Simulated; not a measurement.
# IrSi3La, r2SCAN0: a self-consistent calculation at fixed positions

Program: an electronic-structure code (development build), plane waves with its own PAW datasets. The cell is strained, with displaced atoms. It was generated, and needn't be a real material.

## Input

Lengths are in Å, energies in eV and positions fractional. Keys for the starting density, mixing and convergence are left out.

```yaml
crystal:
  lattice:
    - [-0.062192, 4.395631, 0.014541]
    - [4.222219, -0.062192, 0.002017]
    - [2.077697, 2.150015, -4.853197]
  atoms:
    - { symbol: Ir, position: [0.025025, 0.995163, 0.016009], spin: 1.0 }
    - { symbol: Si, position: [0.763344, 0.714203, 0.48272] }
    - { symbol: Si, position: [0.620395, 0.108921, 0.777301] }
    - { symbol: Si, position: [0.121223, 0.623908, 0.775868] }
    - { symbol: La, position: [0.333577, 0.311757, 0.307955] }
kpoints:
  mp_grid: { grid: [3, 3, 2], shift: [0, 0, 0] }
magnetization:
  spin_polarized: true
scf:
  occupations: { method: fermi_dirac, width: 0.0546 }
hamiltonian:
  pseudopotentials: { kind: paw }
  xc: r2scan0
basis:
  ecutwfc: 500
```

## Result

The hybrid ran on the mesh above. Its free energy and density were then corrected to a 5×5×4 mesh, by adding the change that an r2SCAN run showed between the two meshes.

- Free energy: -20130.6177 eV per cell, -4026.1235 eV per atom (its zero depends on the PAW datasets)
- Valence electrons: 40
- k-points at the start of the run: 10
- Spin: collinear
- Total spin moment of the cell: about 0.1 μB

Electrons near each atom are the smooth valence density's integral over a sphere (radii in Å: Ir 1.40, Si 1.40, La 1.40). The spheres may overlap, only waves up to 11 Å⁻¹ are summed, and the values aren't ionic charges. The spin moments are the program's own, from other spheres that don't overlap.

| Atom | Electrons | Spin moment, μB |
|---|---|---|
| Ir 1 | 16.42 | 0.01 |
| Si 2 | 3.73 | 0.01 |
| Si 3 | 3.54 | 0.01 |
| Si 4 | 3.58 | 0.01 |
| La 5 | 8.22 | 0.01 |

Long-wave Fourier components of the smooth valence density, as its integral over the cell times exp(-iG·r), in electrons:

| h k l | d, Å | Re | Im |
|---|---|---|---|
| 0 0 1 | 4.861 | 9.51 | -3.53 |
| 1 0 0 | 4.014 | 9.65 | -5.20 |
| 1 0 1 | 3.994 | 8.47 | -0.57 |
| 0 1 0 | 3.873 | 9.88 | -2.97 |
| 0 1 1 | 3.870 | 8.65 | 1.37 |
| 1 -1 0 | 3.089 | 13.0 | -2.82 |
| 1 1 1 | 3.001 | 12.4 | -0.65 |
| 1 0 -1 | 2.617 | 11.4 | -1.62 |
| 1 -1 -1 | 2.612 | 7.06 | 3.66 |
| 1 -1 1 | 2.603 | 5.89 | -6.09 |
| 1 0 2 | 2.600 | 10.7 | -1.44 |
| 0 1 -1 | 2.572 | 11.3 | 0.38 |
| 0 1 2 | 2.569 | 10.5 | 0.42 |
| 1 1 0 | 2.560 | 5.87 | 2.22 |

This state isn't known to be the ground state.
